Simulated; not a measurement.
# Ti4O6, PBEsol: a self-consistent calculation at fixed positions

Program: an electronic-structure code (development build), plane waves with its own PAW datasets. The cell is strained, with displaced atoms. It was generated, and needn't be a real material.

## Input

Lengths are in Å, energies in eV and positions fractional. Keys for the starting density, mixing and convergence are left out.

```yaml
crystal:
  lattice:
    - [5.43622528, -0.00577553, 0.06583072]
    - [2.96946285, 4.59173979, 0.06964329]
    - [3.02413052, 1.6532321, 4.31171215]
  atoms:
    - { symbol: Ti, position: [0.1044072, 0.09770779, 0.10155836] }
    - { symbol: Ti, position: [0.41087228, 0.39815093, 0.39220044] }
    - { symbol: Ti, position: [0.90182729, 0.89845709, 0.90274606] }
    - { symbol: Ti, position: [0.60247809, 0.60131, 0.59939864] }
    - { symbol: O, position: [0.69640317, 0.79740423, 0.25721531] }
    - { symbol: O, position: [0.25323539, 0.69962569, 0.80023284] }
    - { symbol: O, position: [0.79638423, 0.25252948, 0.69868288] }
    - { symbol: O, position: [0.3031572, 0.19529511, 0.75313558] }
    - { symbol: O, position: [0.75020887, 0.2953291, 0.20500831] }
    - { symbol: O, position: [0.20221477, 0.75083066, 0.29494026] }
kpoints:
  mp_grid: { grid: [4, 4, 4], shift: [0.0, 0.0, 0.5] }
magnetization:
  spin_polarized: false
scf:
  occupations: { method: gaussian, width: 0.077 }
  lower_state_search: "off"
hamiltonian:
  pseudopotentials: { kind: paw }
  xc: pbesol
basis:
  ecutwfc: 420
```

## Result

- Free energy: -13246.5805 eV per cell, -1324.6580 eV per atom (its zero depends on the PAW datasets)
- Energy extrapolated to zero smearing: -13246.5786 eV per cell
- Valence electrons: 84
- k-points at the start of the run: 32
- Spin: not polarised

Electrons near each atom are the smooth valence density's integral over a sphere (radii in Å: Ti 1.40, O 0.95). The spheres may overlap, only waves up to 11 Å⁻¹ are summed, and the values aren't ionic charges.

| Atom | Electrons |
|---|---|
| Ti 1 | 15.60 |
| Ti 2 | 15.47 |
| Ti 3 | 15.25 |
| Ti 4 | 15.79 |
| O 5 | 6.39 |
| O 6 | 6.33 |
| O 7 | 6.31 |
| O 8 | 6.30 |
| O 9 | 6.42 |
| O 10 | 6.33 |

Long-wave Fourier components of the smooth valence density, as its integral over the cell times exp(-iG·r), in electrons:

| h k l | d, Å | Re | Im |
|---|---|---|---|
| 1 1 1 | 4.585 | 0.14 | 0.04 |
| 0 1 0 | 4.272 | 0.28 | 0.17 |
| 0 0 1 | 4.263 | 0.11 | -0.66 |
| 1 0 0 | 4.254 | -0.86 | 0.34 |
| 0 1 1 | 3.796 | 19.4 | 0.11 |
| 1 0 1 | 3.777 | 19.8 | -1.08 |
| 1 1 0 | 3.697 | 19.9 | -0.52 |
| 1 1 2 | 2.752 | -29.9 | -0.17 |
| 1 2 1 | 2.726 | -29.6 | 0.09 |
| 2 1 1 | 2.709 | -29.2 | 0.74 |
| 1 -1 0 | 2.609 | 17.3 | -1.04 |
| 0 1 -1 | 2.580 | 17.5 | 0.03 |
| 1 0 -1 | 2.578 | 17.5 | -1.38 |
| 1 2 2 | 2.366 | 0.20 | 0.34 |

This state isn't known to be the ground state.
